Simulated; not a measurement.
# Ba3Yb4O9, a composed functional: a self-consistent calculation at fixed positions

Program: an electronic-structure code (development build), plane waves with its own PAW datasets. The cell matches entry 2002333 of the Crystallography Open Database, at 0.973 times its volume per atom.

## Input

Lengths are in Å, energies in eV and positions fractional. Keys for the starting density, mixing and convergence are left out.

```yaml
crystal:
  lattice:
    - [2.99310091, 1.72807241, 8.20980533]
    - [-2.99310091, 1.72807241, 8.20980533]
    - [0.0, -3.45613491, 8.20980533]
  atoms:
    - { symbol: Ba, position: [0.0, 0.0, 0.0] }
    - { symbol: Ba, position: [0.1691, 0.1691, 0.1691] }
    - { symbol: Ba, position: [0.5853, 0.5853, 0.5853] }
    - { symbol: Yb, position: [0.4404, 0.4404, 0.4404] }
    - { symbol: Yb, position: [0.876, 0.876, 0.876] }
    - { symbol: Yb, position: [0.7443, 0.7443, 0.7443] }
    - { symbol: Yb, position: [0.3154, 0.3154, 0.3154] }
    - { symbol: O, position: [0.179, 0.035, 0.569] }
    - { symbol: O, position: [0.569, 0.179, 0.035] }
    - { symbol: O, position: [0.035, 0.569, 0.179] }
    - { symbol: O, position: [0.119, 0.62, 0.711] }
    - { symbol: O, position: [0.711, 0.119, 0.62] }
    - { symbol: O, position: [0.62, 0.711, 0.119] }
    - { symbol: O, position: [0.078, 0.416, 0.632] }
    - { symbol: O, position: [0.632, 0.078, 0.416] }
    - { symbol: O, position: [0.416, 0.632, 0.078] }
kpoints:
  mp_grid: { grid: [4, 4, 4], shift: [0.0, 0.0, 0.0] }
magnetization:
  spin_polarized: false
scf:
  occupations: { method: fermi_dirac, width: 0.0314 }
  lower_state_search: "off"
hamiltonian:
  pseudopotentials: { kind: paw }
  xc: { exchange: { slater: 0.61, b88: 0.39 }, correlation: lyp }
basis:
  ecutwfc: 420
```

## Result

- Free energy: -76883.2846 eV per cell, -4805.2053 eV per atom (its zero depends on the PAW datasets)
- Energy extrapolated to zero smearing: -76883.2156 eV per cell
- Valence electrons: 180
- k-points at the start of the run: 14
- Spin: not polarised

Electrons near each atom are the smooth valence density's integral over a sphere (radii in Å: Ba 1.40, Yb 1.40, O 0.95). The spheres may overlap, only waves up to 11 Å⁻¹ are summed, and the values aren't ionic charges.

| Atom | Electrons |
|---|---|
| Ba 1 | 7.52 |
| Ba 2 | 7.38 |
| Ba 3 | 7.41 |
| Yb 4 | 22.33 |
| Yb 5 | 22.42 |
| Yb 6 | 22.21 |
| Yb 7 | 22.50 |
| O 8 | 5.66 |
| O 9 | 5.66 |
| O 10 | 5.66 |
| O 11 | 5.66 |
| O 12 | 5.66 |
| O 13 | 5.66 |
| O 14 | 5.65 |
| O 15 | 5.65 |
| O 16 | 5.65 |

Long-wave Fourier components of the smooth valence density, as its integral over the cell times exp(-iG·r), in electrons:

| h k l | d, Å | Re | Im |
|---|---|---|---|
| 1 1 1 | 8.210 | -2.09 | -10.8 |
| 0 0 1 | 5.073 | -11.4 | 6.38 |
| 0 1 0 | 5.073 | -11.4 | 6.38 |
| 1 0 0 | 5.073 | -11.4 | 6.38 |
| 1 1 0 | 4.778 | -18.0 | 48.8 |
| 0 1 1 | 4.778 | -18.0 | 48.8 |
| 1 0 1 | 4.778 | -18.0 | 48.8 |
| 2 2 2 | 4.105 | -12.8 | 3.37 |
| 1 1 2 | 3.966 | 3.60 | 2.40 |
| 1 2 1 | 3.966 | 3.60 | 2.40 |
| 2 1 1 | 3.966 | 3.60 | 2.40 |
| 2 2 1 | 3.571 | -16.1 | -1.17 |
| 1 2 2 | 3.571 | -16.1 | -1.17 |
| 2 1 2 | 3.571 | -16.1 | -1.17 |

This state isn't known to be the ground state.
